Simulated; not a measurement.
# KNbSn3, PBE with spin-orbit coupling: a self-consistent calculation at fixed positions

Program: an electronic-structure code (development build), plane waves with its own PAW datasets. The cell is a known structure type with other elements put in, at an estimated volume. It was generated, and needn't be a real material.

## Input

Lengths are in Å, energies in eV and positions fractional. Keys for the starting density, mixing and convergence are left out.

```yaml
crystal:
  lattice:
    - [4.942108, 0.0, 0.0]
    - [0.0, 4.87184, 0.0]
    - [-0.008664, 0.0, 4.906706]
  atoms:
    - { symbol: K, position: [0.9, 0.0, 0.8983] }
    - { symbol: Nb, position: [0.416, 0.5, 0.3803], spin: 1, spin_axis: [-0.00177, 0.0, 1.0] }
    - { symbol: Sn, position: [0.3733, 0.0, 0.393] }
    - { symbol: Sn, position: [0.3821, 0.5, 0.896] }
    - { symbol: Sn, position: [0.8769, 0.5, 0.397] }
kpoints:
  mp_grid: { grid: [4, 4, 4], shift: [0.5, 0.0, 0.5] }
magnetization:
  noncollinear: true
  spin_orbit: true
scf:
  occupations: { method: fermi_dirac }
hamiltonian:
  pseudopotentials: { kind: paw_fr }
  xc: pbe
basis:
  ecutwfc: 420
```

## Result

- Free energy: -24166.6180 eV per cell, -4833.3236 eV per atom (its zero depends on the PAW datasets)
- Energy extrapolated to zero smearing: -24166.5878 eV per cell
- Valence electrons: 64
- k-points at the start of the run: 32
- Spin: spinor wavefunctions, with every site's spin moment under 0.01 μB

Electrons near each atom are the smooth valence density's integral over a sphere (radii in Å: K 1.40, Nb 1.40, Sn 1.40). The spheres may overlap, only waves up to 11 Å⁻¹ are summed, and the values aren't ionic charges.

| Atom | Electrons |
|---|---|
| K 1 | 7.92 |
| Nb 2 | 12.41 |
| Sn 3 | 12.57 |
| Sn 4 | 12.58 |
| Sn 5 | 12.62 |

Long-wave Fourier components of the smooth valence density, as its integral over the cell times exp(-iG·r), in electrons:

| h k l | d, Å | Re | Im |
|---|---|---|---|
| 1 0 0 | 4.942 | -11.3 | -8.74 |
| 0 0 1 | 4.907 | -10.6 | -9.74 |
| 0 1 0 | 4.872 | -14.4 | 0.00 |
| 1 0 -1 | 3.485 | 4.43 | -2.70 |
| 1 0 1 | 3.479 | 1.98 | 4.18 |
| 1 1 0 | 3.470 | 5.36 | 0.63 |
| 1 -1 0 | 3.470 | 5.36 | 0.63 |
| 0 1 1 | 3.457 | 3.29 | 3.13 |
| 0 1 -1 | 3.457 | 3.29 | -3.13 |
| 1 1 -1 | 2.834 | 21.6 | 4.00 |
| 1 -1 -1 | 2.834 | 21.6 | 4.00 |
| 1 1 1 | 2.831 | 2.88 | 21.3 |
| 1 -1 1 | 2.831 | 2.88 | 21.3 |
| 2 0 0 | 2.471 | 4.34 | 28.5 |

This state isn't known to be the ground state.
